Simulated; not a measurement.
# AuBC4N4, PBE: a self-consistent calculation at fixed positions

Program: an electronic-structure code (development build), plane waves with its own PAW datasets. The cell is a slab in vacuum. It was generated, and needn't be a real material.

## Input

Lengths are in Å, energies in eV and positions fractional. Keys for the starting density, mixing and convergence are left out.

```yaml
crystal:
  lattice:
    - [5.710867, 0.0, 0.0]
    - [-0.004345, -5.633614, 0.0]
    - [0.0, 0.0, 21.94354466]
  atoms:
    - { symbol: Au, position: [0.485565, 0.513275, 0.52490165] }
    - { symbol: B, position: [0.986511, 0.998626, 0.3904382] }
    - { symbol: C, position: [0.832173, 0.166388, 0.43157167] }
    - { symbol: C, position: [0.158933, 0.851276, 0.43690361] }
    - { symbol: C, position: [0.168728, 0.179768, 0.60592645] }
    - { symbol: C, position: [0.827859, 0.835889, 0.6095618] }
    - { symbol: "N", position: [0.702192, 0.281031, 0.46571956] }
    - { symbol: "N", position: [0.293728, 0.710129, 0.47004624] }
    - { symbol: "N", position: [0.297325, 0.297442, 0.57536101] }
    - { symbol: "N", position: [0.73099, 0.703889, 0.57411298] }
kpoints:
  mp_grid: { grid: [3, 3, 1], shift: [0.0, 0.0, 0.0] }
magnetization:
  spin_polarized: false
scf:
  occupations: { method: fermi_dirac }
hamiltonian:
  pseudopotentials: { kind: paw }
  xc: pbe
basis:
  ecutwfc: 420
```

## Result

- Free energy: -15831.0510 eV per cell, -1583.1051 eV per atom (its zero depends on the PAW datasets)
- Energy extrapolated to zero smearing: -15830.9202 eV per cell
- Valence electrons: 58
- k-points at the start of the run: 5
- Spin: not polarised

Electrons near each atom are the smooth valence density's integral over a sphere (radii in Å: Au 1.40, B 1.15, C 1.06, N 1.02). The spheres may overlap, only waves up to 11 Å⁻¹ are summed, and the values aren't ionic charges.

| Atom | Electrons |
|---|---|
| Au 1 | 18.09 |
| B 2 | 2.82 |
| C 3 | 4.44 |
| C 4 | 4.10 |
| C 5 | 4.24 |
| C 6 | 4.18 |
| N 7 | 5.08 |
| N 8 | 5.01 |
| N 9 | 5.33 |
| N 10 | 5.24 |

Long-wave Fourier components of the smooth valence density, as its integral over the cell times exp(-iG·r), in electrons:

| h k l | d, Å | Re | Im |
|---|---|---|---|
| 0 0 1 | 21.944 | -52.8 | 5.46 |
| 0 0 2 | 10.972 | 39.2 | -8.90 |
| 0 0 3 | 7.314 | -22.4 | 9.27 |
| 1 0 0 | 5.711 | -11.5 | -1.01 |
| 0 1 0 | 5.634 | -11.5 | 0.98 |
| 1 0 1 | 5.527 | 13.0 | -2.43 |
| 1 0 -1 | 5.527 | 12.1 | 4.72 |
| 0 0 4 | 5.486 | 7.80 | -6.88 |
| 0 1 1 | 5.457 | 12.1 | -5.16 |
| 0 1 -1 | 5.457 | 12.9 | 3.10 |
| 1 0 2 | 5.066 | -15.7 | 5.24 |
| 1 0 -2 | 5.066 | -14.0 | -8.18 |
| 0 1 2 | 5.012 | -13.9 | 8.87 |
| 0 1 -2 | 5.012 | -15.3 | -6.53 |

This state isn't known to be the ground state.
